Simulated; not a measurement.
# F6La2, r2SCAN: a self-consistent calculation at fixed positions

Program: an electronic-structure code (development build), plane waves with its own PAW datasets. The cell is strained, with displaced atoms. It was generated, and needn't be a real material.

## Input

Lengths are in Å, energies in eV and positions fractional. Keys for the starting density, mixing and convergence are left out.

```yaml
crystal:
  lattice:
    - [-1.856401, 5.746851, 3.358414]
    - [3.668901, -0.009685, -0.008509]
    - [1.837031, 1.812117, -3.191554]
  atoms:
    - { symbol: F, position: [0.108682, 0.745671, 0.626264] }
    - { symbol: F, position: [0.636702, 0.700347, 0.163101] }
    - { symbol: F, position: [0.372988, 0.242348, 0.893625] }
    - { symbol: F, position: [0.892964, 0.252398, 0.356917] }
    - { symbol: La, position: [0.981374, 0.978355, 0.023205] }
    - { symbol: La, position: [0.509698, 0.048856, 0.509159] }
    - { symbol: F, position: [0.262313, 0.47568, 0.260231] }
    - { symbol: F, position: [0.746251, 0.53172, 0.73103] }
kpoints:
  mp_grid: { grid: [3, 6, 5], shift: [0.0, 0.0, 0.0] }
magnetization:
  spin_polarized: false
scf:
  occupations: { method: fermi_dirac }
  lower_state_search: "off"
hamiltonian:
  pseudopotentials: { kind: paw }
  xc: r2scan
basis:
  ecutwfc: 500
```

## Result

- Free energy: -17404.0104 eV per cell, -2175.5013 eV per atom (its zero depends on the PAW datasets)
- Energy extrapolated to zero smearing: -17404.0104 eV per cell
- Valence electrons: 64
- k-points at the start of the run: 46
- Spin: not polarised

Electrons near each atom are the smooth valence density's integral over a sphere (radii in Å: F 0.96, La 1.40). The spheres may overlap, only waves up to 11 Å⁻¹ are summed, and the values aren't ionic charges.

| Atom | Electrons |
|---|---|
| F 1 | 6.80 |
| F 2 | 6.86 |
| F 3 | 6.80 |
| F 4 | 6.85 |
| La 5 | 8.21 |
| La 6 | 8.20 |
| F 7 | 6.77 |
| F 8 | 6.80 |

Long-wave Fourier components of the smooth valence density, as its integral over the cell times exp(-iG·r), in electrons:

| h k l | d, Å | Re | Im |
|---|---|---|---|
| 1 0 0 | 6.649 | 0.68 | 1.66 |
| 0 0 1 | 3.669 | -1.27 | -2.31 |
| 2 0 0 | 3.325 | -0.85 | 1.19 |
| 1 0 -1 | 3.227 | -2.30 | -0.49 |
| 1 0 1 | 3.198 | -1.88 | -0.92 |
| 1 -1 -1 | 3.196 | -3.11 | 2.30 |
| 1 -1 0 | 3.185 | 4.51 | -3.04 |
| 0 1 0 | 3.183 | -4.43 | -0.75 |
| 0 1 1 | 3.180 | -1.57 | 1.04 |
| 2 -1 -1 | 2.652 | -1.21 | 0.12 |
| 2 -1 0 | 2.638 | -3.58 | 3.13 |
| 1 1 0 | 2.635 | -1.42 | 1.06 |
| 1 1 1 | 2.625 | -4.14 | -1.46 |
| 2 0 -1 | 2.477 | -2.14 | 2.55 |

This state isn't known to be the ground state.
